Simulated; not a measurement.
# La2Al2O6, PBE: a self-consistent calculation at fixed positions

Program: an electronic-structure code (development build), plane waves with its own PAW datasets. The cell is strained, with displaced atoms. It was generated, and needn't be a real material.

## Input

Lengths are in Å, energies in eV and positions fractional. Keys for the starting density, mixing and convergence are left out.

```yaml
crystal:
  lattice:
    - [2.688463, 1.547001, 4.329976]
    - [-2.569366, 1.501427, 4.272971]
    - [0.02008, -3.12349, 4.328099]
  atoms:
    - { symbol: La, position: [0.256372, 0.234093, 0.252066] }
    - { symbol: La, position: [0.738284, 0.743458, 0.777644] }
    - { symbol: Al, position: [0.015244, 0.993711, 0.995891] }
    - { symbol: Al, position: [0.510124, 0.484658, 0.495974] }
    - { symbol: O, position: [0.773768, 0.723269, 0.249206] }
    - { symbol: O, position: [0.256639, 0.781374, 0.718529] }
    - { symbol: O, position: [0.710447, 0.253063, 0.776734] }
    - { symbol: O, position: [0.221896, 0.278114, 0.748612] }
    - { symbol: O, position: [0.777158, 0.1916, 0.283329] }
    - { symbol: O, position: [0.285543, 0.752163, 0.209811] }
kpoints:
  mp_grid: { grid: [4, 4, 4], shift: [0.0, 0.0, 0.0] }
magnetization:
  spin_polarized: false
scf:
  occupations: { method: fermi_dirac }
  lower_state_search: "off"
hamiltonian:
  pseudopotentials: { kind: paw }
  xc: pbe
basis:
  ecutwfc: 420
```

## Result

- Free energy: -16997.1116 eV per cell, -1699.7112 eV per atom (its zero depends on the PAW datasets)
- Energy extrapolated to zero smearing: -16997.1116 eV per cell
- Valence electrons: 64
- k-points at the start of the run: 36
- Spin: not polarised

Electrons near each atom are the smooth valence density's integral over a sphere (radii in Å: La 1.40, Al 1.40, O 0.95). The spheres may overlap, only waves up to 11 Å⁻¹ are summed, and the values aren't ionic charges.

| Atom | Electrons |
|---|---|
| La 1 | 8.27 |
| La 2 | 8.29 |
| Al 3 | 4.37 |
| Al 4 | 4.14 |
| O 5 | 5.82 |
| O 6 | 5.83 |
| O 7 | 5.83 |
| O 8 | 5.84 |
| O 9 | 5.84 |
| O 10 | 5.85 |

Long-wave Fourier components of the smooth valence density, as the integral over the cell of the density times exp(-iG·r), in electrons:

| h k l | d, Å | Re | Im |
|---|---|---|---|
| 0 0 1 | 4.390 | 1.11 | 0.03 |
| 1 0 0 | 4.360 | -0.82 | -0.12 |
| 1 1 1 | 4.309 | -0.86 | -0.10 |
| 0 1 0 | 4.252 | 1.48 | 0.23 |
| 1 0 1 | 3.760 | 0.46 | -0.72 |
| 1 1 0 | 3.752 | 0.49 | -1.35 |
| 0 1 1 | 3.730 | 0.73 | -0.08 |
| 1 0 -1 | 2.689 | -2.03 | 1.21 |
| 1 1 2 | 2.668 | -1.15 | -0.83 |
| 2 1 1 | 2.663 | -1.09 | -1.78 |
| 0 1 -1 | 2.649 | -2.23 | 2.32 |
| 1 -1 0 | 2.628 | -1.16 | 0.96 |
| 1 2 1 | 2.603 | -1.14 | 0.07 |
| 2 1 0 | 2.282 | -5.13 | 0.12 |

This state isn't known to be the ground state.
